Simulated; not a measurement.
# Gd2Nd, r2SCAN: a self-consistent calculation at fixed positions

Program: an electronic-structure code (development build), plane waves with its own PAW datasets. The cell matches entry 1539625 of the Crystallography Open Database, at 1.025 times its volume per atom.

## Input

Lengths are in Å, energies in eV and positions fractional. Keys for the starting density, mixing and convergence are left out.

```yaml
crystal:
  lattice:
    - [4.28244746, 0.0, 0.0]
    - [-2.14122373, 3.7087084, 0.0]
    - [0.0, 0.0, 4.28244746]
  atoms:
    - { symbol: Gd, position: [0.3333, 0.6667, 0.5], spin: 7.0 }
    - { symbol: Gd, position: [0.6666, 0.3333, 0.5], spin: -7.0 }
    - { symbol: Nd, position: [0.0, 0.0, 0.0], spin: 3.0 }
kpoints:
  mp_grid: { grid: [5, 5, 4], shift: [0.0, 0.0, 0.0] }
magnetization:
  spin_polarized: true
scf:
  occupations: { method: fermi_dirac, width: 0.0114 }
hamiltonian:
  pseudopotentials: { kind: paw }
  xc: r2scan
basis:
  ecutwfc: 500
```

## Result

- Free energy: -26033.0638 eV per cell, -8677.6879 eV per atom (its zero depends on the PAW datasets)
- Energy extrapolated to zero smearing: -26033.0626 eV per cell
- Valence electrons: 50
- k-points at the start of the run: 51 (the crystal's symmetry wasn't imposed)
- Spin: collinear
- Total spin moment of the cell: about 3.5 μB

Electrons near each atom are the smooth valence density's integral over a sphere (radii in Å: Gd 1.40, Nd 1.40). The spheres may overlap, only waves up to 11 Å⁻¹ are summed, and the values aren't ionic charges. The spin moments are the program's own, from other spheres that don't overlap.

| Atom | Electrons | Spin moment, μB |
|---|---|---|
| Gd 1 | 16.68 | 6.90 |
| Gd 2 | 16.69 | -6.95 |
| Nd 3 | 11.77 | 3.26 |

Long-wave Fourier components of the smooth valence density, as its integral over the cell times exp(-iG·r), in electrons:

| h k l | d, Å | Re | Im |
|---|---|---|---|
| 0 0 1 | 4.282 | -17.6 | 0.00 |
| 0 1 0 | 3.709 | -4.07 | -0.01 |
| 1 0 0 | 3.709 | -4.08 | 0.01 |
| 1 -1 0 | 3.709 | -4.09 | 0.00 |
| 0 1 1 | 2.804 | 15.8 | -0.01 |
| 0 1 -1 | 2.804 | 15.8 | -0.01 |
| 1 0 1 | 2.804 | 15.8 | 0.01 |
| 1 0 -1 | 2.804 | 15.8 | 0.01 |
| 1 -1 1 | 2.804 | 15.8 | 0.01 |
| 1 -1 -1 | 2.804 | 15.8 | 0.01 |
| 1 1 0 | 2.141 | 17.9 | 0.00 |
| 1 -2 0 | 2.141 | 17.8 | 0.01 |
| 0 0 2 | 2.141 | 18.1 | 0.00 |
| 2 -1 0 | 2.141 | 17.8 | 0.01 |

This state isn't known to be the ground state. An open f shell has many self-consistent states, and a run often ends in a higher one.
